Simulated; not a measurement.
# Se2Ni2Lu7, r2SCAN: a self-consistent calculation at fixed positions

Program: an electronic-structure code (development build), plane waves with its own PAW datasets. The cell is a known structure type with other elements put in, at an estimated volume. It was generated, and needn't be a real material.

## Input

Lengths are in Å, energies in eV and positions fractional. Keys for the starting density, mixing and convergence are left out.

```yaml
crystal:
  lattice:
    - [-1.868136, 7.383663, 4.589216]
    - [3.736272, 0.0, 0.0]
    - [1.868136, 7.383663, -4.589216]
  atoms:
    - { symbol: Se, position: [0.3389, 0.3389, 0.6611] }
    - { symbol: Ni, position: [0.3048, 0.0684, 0.168] }
    - { symbol: Ni, position: [0.832, 0.0684, 0.6952] }
    - { symbol: Se, position: [0.7335, 0.2335, 0.2665] }
    - { symbol: Lu, position: [0.0855, 0.7312, 0.6231] }
    - { symbol: Lu, position: [0.3769, 0.7312, 0.9145] }
    - { symbol: Lu, position: [0.0, 0.0, 0.0] }
    - { symbol: Lu, position: [0.716, 0.5823, 0.5514] }
    - { symbol: Lu, position: [0.4486, 0.5823, 0.284] }
    - { symbol: Lu, position: [0.6907, 0.376, 0.9387] }
    - { symbol: Lu, position: [0.0613, 0.376, 0.3093] }
kpoints:
  mp_grid: { grid: [3, 5, 3], shift: [0.5, 0.5, 0.5] }
magnetization:
  spin_polarized: false
scf:
  occupations: { method: fermi_dirac }
  lower_state_search: "off"
hamiltonian:
  pseudopotentials: { kind: paw }
  xc: r2scan
basis:
  ecutwfc: 500
```

## Result

- Free energy: -125862.3524 eV per cell, -11442.0320 eV per atom (its zero depends on the PAW datasets)
- Energy extrapolated to zero smearing: -125862.2338 eV per cell
- Valence electrons: 243
- k-points at the start of the run: 16
- Spin: not polarised

Electrons near each atom are the smooth valence density's integral over a sphere (radii in Å: Se 1.40, Ni 1.38, Lu 1.40). The spheres may overlap, only waves up to 11 Å⁻¹ are summed, and the values aren't ionic charges.

| Atom | Electrons |
|---|---|
| Se 1 | 15.17 |
| Ni 2 | 17.82 |
| Ni 3 | 17.82 |
| Se 4 | 15.16 |
| Lu 5 | 22.84 |
| Lu 6 | 22.84 |
| Lu 7 | 22.73 |
| Lu 8 | 22.90 |
| Lu 9 | 22.90 |
| Lu 10 | 22.95 |
| Lu 11 | 22.95 |

Long-wave Fourier components of the smooth valence density, as its integral over the cell times exp(-iG·r), in electrons:

| h k l | d, Å | Re | Im |
|---|---|---|---|
| 0 0 1 | 7.795 | 5.98 | -1.06 |
| 1 0 0 | 7.795 | 5.98 | 1.06 |
| 1 0 1 | 7.384 | -29.9 | 0.00 |
| 1 0 -1 | 4.589 | 4.05 | -18.8 |
| 1 0 2 | 4.338 | 1.90 | 0.78 |
| 2 0 1 | 4.338 | 1.90 | -0.78 |
| 0 0 2 | 3.898 | -10.5 | -10.6 |
| 2 0 0 | 3.898 | -10.5 | 10.6 |
| 2 0 2 | 3.692 | -0.62 | 0.00 |
| 0 1 1 | 3.622 | 8.55 | 0.00 |
| 1 -1 0 | 3.622 | 8.55 | 0.00 |
| 0 1 0 | 3.461 | -23.0 | -4.89 |
| 1 -1 -1 | 3.461 | -23.0 | -4.89 |
| 0 1 2 | 3.134 | 9.30 | 3.10 |

This state isn't known to be the ground state.
